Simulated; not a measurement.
# HgRu, r2SCAN: a self-consistent calculation at fixed positions

Program: an electronic-structure code (development build), plane waves with its own PAW datasets. The cell is a known structure type with other elements put in, at an estimated volume. It was generated, and needn't be a real material.

## Input

Lengths are in Å, energies in eV and positions fractional. Keys for the starting density, mixing and convergence are left out.

```yaml
crystal:
  lattice:
    - [0.0, 2.67335712, 2.67335712]
    - [2.67335712, 0.0, 2.67335712]
    - [2.67335712, 2.67335712, 0.0]
  atoms:
    - { symbol: Hg, position: [0.0, 0.0, 0.0] }
    - { symbol: Ru, position: [0.5, 0.5, 0.5] }
kpoints:
  mp_grid: { grid: [6, 6, 6], shift: [0.0, 0.0, 0.0] }
magnetization:
  spin_polarized: false
scf:
  occupations: { method: fermi_dirac }
  lower_state_search: "off"
hamiltonian:
  pseudopotentials: { kind: paw }
  xc: r2scan
basis:
  ecutwfc: 500
```

## Result

- Free energy: -19716.0795 eV per cell, -9858.0398 eV per atom (its zero depends on the PAW datasets)
- Energy extrapolated to zero smearing: -19716.0266 eV per cell
- Valence electrons: 36
- k-points at the start of the run: 16
- Spin: not polarised

Electrons near each atom are the smooth valence density's integral over a sphere (radii in Å: Hg 1.40, Ru 1.40). The spheres may overlap, only waves up to 11 Å⁻¹ are summed, and the values aren't ionic charges.

| Atom | Electrons |
|---|---|
| Hg 1 | 18.86 |
| Ru 2 | 15.00 |

Long-wave Fourier components of the smooth valence density, as its integral over the cell times exp(-iG·r), in electrons:

| h k l | d, Å | Re | Im |
|---|---|---|---|
| 0 1 0 | 3.087 | 2.87 | 0.00 |
| 1 0 0 | 3.087 | 2.87 | 0.00 |
| 1 1 1 | 3.087 | 2.87 | 0.00 |
| 0 0 1 | 3.087 | 2.87 | 0.00 |
| 0 1 1 | 2.673 | 19.8 | 0.00 |
| 1 0 1 | 2.673 | 19.8 | 0.00 |
| 1 1 0 | 2.673 | 19.8 | 0.00 |
| 1 -1 0 | 1.890 | 12.4 | 0.00 |
| 1 2 1 | 1.890 | 12.4 | 0.00 |
| 2 1 1 | 1.890 | 12.4 | 0.00 |
| 0 1 -1 | 1.890 | 12.4 | 0.00 |
| 1 0 -1 | 1.890 | 12.4 | 0.00 |
| 1 1 2 | 1.890 | 12.4 | 0.00 |
| 0 2 1 | 1.612 | 1.35 | 0.00 |

This state isn't known to be the ground state.
